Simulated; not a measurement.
# Tb2, PBE: a self-consistent calculation at fixed positions

Program: an electronic-structure code (development build), plane waves with its own PAW datasets. The cell is a known structure type with other elements put in, then strained and with its atoms displaced. It was generated, and needn't be a real material.

## Input

Lengths are in Å, energies in eV and positions fractional. Keys for the starting density, mixing and convergence are left out.

```yaml
crystal:
  lattice:
    - [1.746001, 3.062858, 0.083596]
    - [-1.851008, 3.123484, 0.072168]
    - [0.017955, 0.141294, 5.806607]
  atoms:
    - { symbol: Tb, position: [0.381399, 0.28749, 0.277303] }
    - { symbol: Tb, position: [0.626729, 0.666974, 0.748114] }
kpoints:
  mp_grid: { grid: [6, 6, 3], shift: [0.5, 0.0, 0.5] }
magnetization:
  spin_polarized: false
scf:
  occupations: { method: fermi_dirac }
  lower_state_search: "off"
hamiltonian:
  pseudopotentials: { kind: paw }
  xc: pbe
basis:
  ecutwfc: 420
```

## Result

- Free energy: -19877.4681 eV per cell, -9938.7340 eV per atom (its zero depends on the PAW datasets)
- Energy extrapolated to zero smearing: -19876.6762 eV per cell
- Valence electrons: 38
- k-points at the start of the run: 54
- Spin: not polarised

Electrons near each atom are the smooth valence density's integral over a sphere (radii in Å: Tb 1.40). The spheres may overlap, only waves up to 11 Å⁻¹ are summed, and the values aren't ionic charges.

| Atom | Electrons |
|---|---|
| Tb 1 | 16.90 |
| Tb 2 | 16.90 |

Long-wave Fourier components of the smooth valence density, as its integral over the cell times exp(-iG·r), in electrons:

| h k l | d, Å | Re | Im |
|---|---|---|---|
| 0 0 1 | 5.801 | -2.99 | 0.24 |
| 0 1 0 | 3.155 | -8.78 | -1.27 |
| 1 1 0 | 3.089 | -8.98 | -1.06 |
| 1 0 0 | 3.062 | -16.9 | 0.43 |
| 0 0 2 | 2.901 | -21.9 | 3.53 |
| 0 1 1 | 2.793 | -19.6 | -1.24 |
| 1 1 1 | 2.784 | 20.9 | 0.79 |
| 0 1 -1 | 2.750 | 20.3 | 4.60 |
| 1 0 1 | 2.744 | -13.5 | 1.43 |
| 1 0 -1 | 2.674 | 16.1 | 0.88 |
| 1 1 -1 | 2.672 | -18.4 | -3.68 |
| 1 1 2 | 2.169 | 3.61 | -0.15 |
| 0 1 2 | 2.155 | 9.14 | -0.15 |
| 1 0 2 | 2.139 | 13.9 | -2.61 |

This state isn't known to be the ground state.
